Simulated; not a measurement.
# K2Au2S2, a composed functional: a self-consistent calculation at fixed positions

Program: an electronic-structure code (development build), plane waves with its own PAW datasets. The cell is strained, with displaced atoms. It was generated, and needn't be a real material.

## Input

Lengths are in Å, energies in eV and positions fractional. Keys for the starting density, mixing and convergence are left out.

```yaml
crystal:
  lattice:
    - [3.097807, 3.852892, -0.02016]
    - [3.12976, -3.878552, -0.005328]
    - [0.026362, 0.012319, -6.493971]
  atoms:
    - { symbol: K, position: [0.355778, 0.621143, 0.745631] }
    - { symbol: K, position: [0.583746, 0.372698, 0.245419] }
    - { symbol: Au, position: [0.002132, 0.962296, 0.056428] }
    - { symbol: Au, position: [0.972344, 1.9e-05, 0.526086] }
    - { symbol: S, position: [0.784989, 0.274156, 0.733588] }
    - { symbol: S, position: [0.206296, 0.730849, 0.229184] }
kpoints:
  mp_grid: { grid: [2, 2, 2], shift: [0, 0, 0] }
magnetization:
  spin_polarized: false
scf:
  occupations: { method: fermi_dirac }
hamiltonian:
  pseudopotentials: { kind: paw }
  xc:
    exchange: pbe
    correlation: pbe
    exx: { coeff: 0.265, omega: 0.261 }
basis:
  ecutwfc: 420
```

## Result

The hybrid ran on the mesh above. Its free energy and density were then corrected to a 4×4×3 mesh, by adding the change that a PBE run showed between the two meshes.

- Free energy: -31190.1401 eV per cell, -5198.3567 eV per atom (its zero depends on the PAW datasets)
- Valence electrons: 68
- k-points at the start of the run: 8
- Spin: not polarised

Electrons near each atom are the smooth valence density's integral over a sphere (radii in Å: K 1.40, Au 1.40, S 1.32). The spheres may overlap, only waves up to 11 Å⁻¹ are summed, and the values aren't ionic charges.

| Atom | Electrons |
|---|---|
| K 1 | 7.86 |
| K 2 | 7.86 |
| Au 3 | 18.09 |
| Au 4 | 17.87 |
| S 5 | 5.37 |
| S 6 | 5.74 |

Long-wave Fourier components of the smooth valence density, as the integral over the cell of the density times exp(-iG·r), in electrons:

| h k l | d, Å | Re | Im |
|---|---|---|---|
| 0 0 1 | 6.494 | -0.70 | -3.07 |
| 0 1 0 | 4.869 | 19.8 | 3.46 |
| 1 0 0 | 4.830 | 23.0 | 0.60 |
| 0 1 1 | 3.903 | -1.16 | 1.02 |
| 1 0 1 | 3.892 | -0.28 | -4.56 |
| 0 1 -1 | 3.888 | -1.00 | 6.51 |
| 1 -1 0 | 3.866 | 20.7 | -1.23 |
| 1 0 -1 | 3.860 | -0.76 | -1.94 |
| 1 -1 1 | 3.327 | -13.7 | -9.72 |
| 1 -1 -1 | 3.316 | 12.0 | -1.42 |
| 0 0 2 | 3.247 | 4.58 | -14.2 |
| 1 1 0 | 3.114 | 38.8 | 6.96 |
| 1 1 1 | 2.817 | 2.19 | -1.18 |
| 1 1 -1 | 2.799 | -3.36 | 2.44 |

This state isn't known to be the ground state.
